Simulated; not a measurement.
# AuGa2Li, a composed functional: a self-consistent calculation at fixed positions

Program: an electronic-structure code (development build), plane waves with its own PAW datasets. The cell is a known structure type with other elements put in, then strained and with its atoms displaced. It was generated, and needn't be a real material.

## Input

Lengths are in Å, energies in eV and positions fractional. Keys for the starting density, mixing and convergence are left out.

```yaml
crystal:
  lattice:
    - [0.047068, 3.016296, 3.101624]
    - [2.914646, 0.018957, 3.129735]
    - [2.943445, 3.073207, -0.009842]
  atoms:
    - { symbol: Au, position: [0.417126, 0.548878, 0.510823] }
    - { symbol: Ga, position: [0.133214, 0.292789, 0.199804] }
    - { symbol: Ga, position: [0.745164, 0.762272, 0.816463] }
    - { symbol: Li, position: [0.985236, 0.973241, 0.998558] }
kpoints:
  mp_grid: { grid: [5, 5, 5], shift: [0.5, 0.5, 0.0] }
magnetization:
  spin_polarized: false
scf:
  occupations: { method: fermi_dirac, width: 0.0432 }
  lower_state_search: "off"
hamiltonian:
  pseudopotentials: { kind: paw }
  xc: { exchange: rpbe, correlation: lda }
basis:
  ecutwfc: 420
```

## Result

- Free energy: -21108.4939 eV per cell, -5277.1235 eV per atom (its zero depends on the PAW datasets)
- Energy extrapolated to zero smearing: -21108.4906 eV per cell
- Valence electrons: 48
- k-points at the start of the run: 63
- Spin: not polarised

Electrons near each atom are the smooth valence density's integral over a sphere (radii in Å: Au 1.40, Ga 1.40, Li 1.40). The spheres may overlap, only waves up to 11 Å⁻¹ are summed, and the values aren't ionic charges.

| Atom | Electrons |
|---|---|
| Au 1 | 18.30 |
| Ga 2 | 12.50 |
| Ga 3 | 12.57 |
| Li 4 | 3.21 |

Long-wave Fourier components of the smooth valence density, as its integral over the cell times exp(-iG·r), in electrons:

| h k l | d, Å | Re | Im |
|---|---|---|---|
| 0 0 1 | 3.520 | -4.16 | 0.57 |
| 1 1 1 | 3.507 | -22.5 | -3.17 |
| 0 1 0 | 3.473 | -12.4 | 4.68 |
| 1 0 0 | 3.432 | -3.10 | -3.84 |
| 1 1 0 | 3.120 | -3.92 | -0.66 |
| 1 0 1 | 3.034 | -0.54 | 0.87 |
| 0 1 1 | 2.905 | -4.47 | 0.02 |
| 0 1 -1 | 2.189 | 22.6 | -3.29 |
| 2 1 1 | 2.162 | 14.7 | 9.69 |
| 1 2 1 | 2.133 | 21.6 | -0.81 |
| 1 1 2 | 2.126 | 17.1 | 1.86 |
| 1 0 -1 | 2.119 | 21.0 | 10.5 |
| 1 -1 0 | 2.072 | 17.3 | 12.1 |
| 1 1 -1 | 1.872 | -5.95 | -1.74 |

This state isn't known to be the ground state.
